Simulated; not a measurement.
# I2Ti2F6, r2SCAN: a self-consistent calculation at fixed positions

Program: an electronic-structure code (development build), plane waves with its own PAW datasets. The cell is a known structure type with other elements put in, at an estimated volume. It was generated, and needn't be a real material.

## Input

Lengths are in Å, energies in eV and positions fractional. Keys for the starting density, mixing and convergence are left out.

```yaml
crystal:
  lattice:
    - [6.16326631, 0.0, 0.0]
    - [-3.08163266, 5.33754864, 0.0]
    - [-3.08163266, 1.77918255, 5.68956065]
  atoms:
    - { symbol: I, position: [0.35542, 0.64458, 0.06626] }
    - { symbol: I, position: [0.64458, 0.35542, 0.93374] }
    - { symbol: Ti, position: [0.14645, 0.85355, 0.43935] }
    - { symbol: Ti, position: [0.85355, 0.14645, 0.56065] }
    - { symbol: F, position: [0.5623, 0.7786, 0.73455] }
    - { symbol: F, position: [0.2214, 0.04915, 0.73455] }
    - { symbol: F, position: [0.95085, 0.4377, 0.73455] }
    - { symbol: F, position: [0.4377, 0.2214, 0.26545] }
    - { symbol: F, position: [0.7786, 0.95085, 0.26545] }
    - { symbol: F, position: [0.04915, 0.5623, 0.26545] }
kpoints:
  mp_grid: { grid: [4, 4, 3], shift: [0.5, 0.5, 0.5] }
magnetization:
  spin_polarized: false
scf:
  occupations: { method: fermi_dirac }
  lower_state_search: "off"
hamiltonian:
  pseudopotentials: { kind: paw }
  xc: r2scan
basis:
  ecutwfc: 500
```

## Result

- Free energy: -24919.8767 eV per cell, -2491.9877 eV per atom (its zero depends on the PAW datasets)
- Energy extrapolated to zero smearing: -24919.6168 eV per cell
- Valence electrons: 100
- k-points at the start of the run: 24
- Spin: not polarised

Electrons near each atom are the smooth valence density's integral over a sphere (radii in Å: I 1.40, Ti 1.40, F 0.96). The spheres may overlap, only waves up to 11 Å⁻¹ are summed, and the values aren't ionic charges.

| Atom | Electrons |
|---|---|
| I 1 | 14.93 |
| I 2 | 14.93 |
| Ti 3 | 10.21 |
| Ti 4 | 10.21 |
| F 5 | 6.66 |
| F 6 | 6.66 |
| F 7 | 6.66 |
| F 8 | 6.66 |
| F 9 | 6.66 |
| F 10 | 6.66 |

Long-wave Fourier components of the smooth valence density, as its integral over the cell times exp(-iG·r), in electrons:

| h k l | d, Å | Re | Im |
|---|---|---|---|
| 0 0 1 | 5.690 | 4.16 | 0.00 |
| 1 -1 -1 | 5.094 | -2.95 | 0.00 |
| 1 0 0 | 5.094 | -2.95 | 0.00 |
| 0 1 0 | 5.094 | -2.95 | 0.00 |
| 1 -1 0 | 4.525 | -15.2 | 0.00 |
| 1 0 -1 | 4.525 | -15.2 | 0.00 |
| 0 1 1 | 4.525 | -15.2 | 0.00 |
| 1 -1 -2 | 3.333 | -29.2 | 0.00 |
| 1 0 1 | 3.333 | -29.2 | 0.00 |
| 0 1 -1 | 3.333 | -29.2 | 0.00 |
| 1 -2 -1 | 3.082 | 19.2 | 0.00 |
| 2 -1 -1 | 3.082 | 19.2 | 0.00 |
| 1 1 0 | 3.082 | 19.2 | 0.00 |
| 1 -1 1 | 2.876 | 0.06 | 0.00 |

This state isn't known to be the ground state.
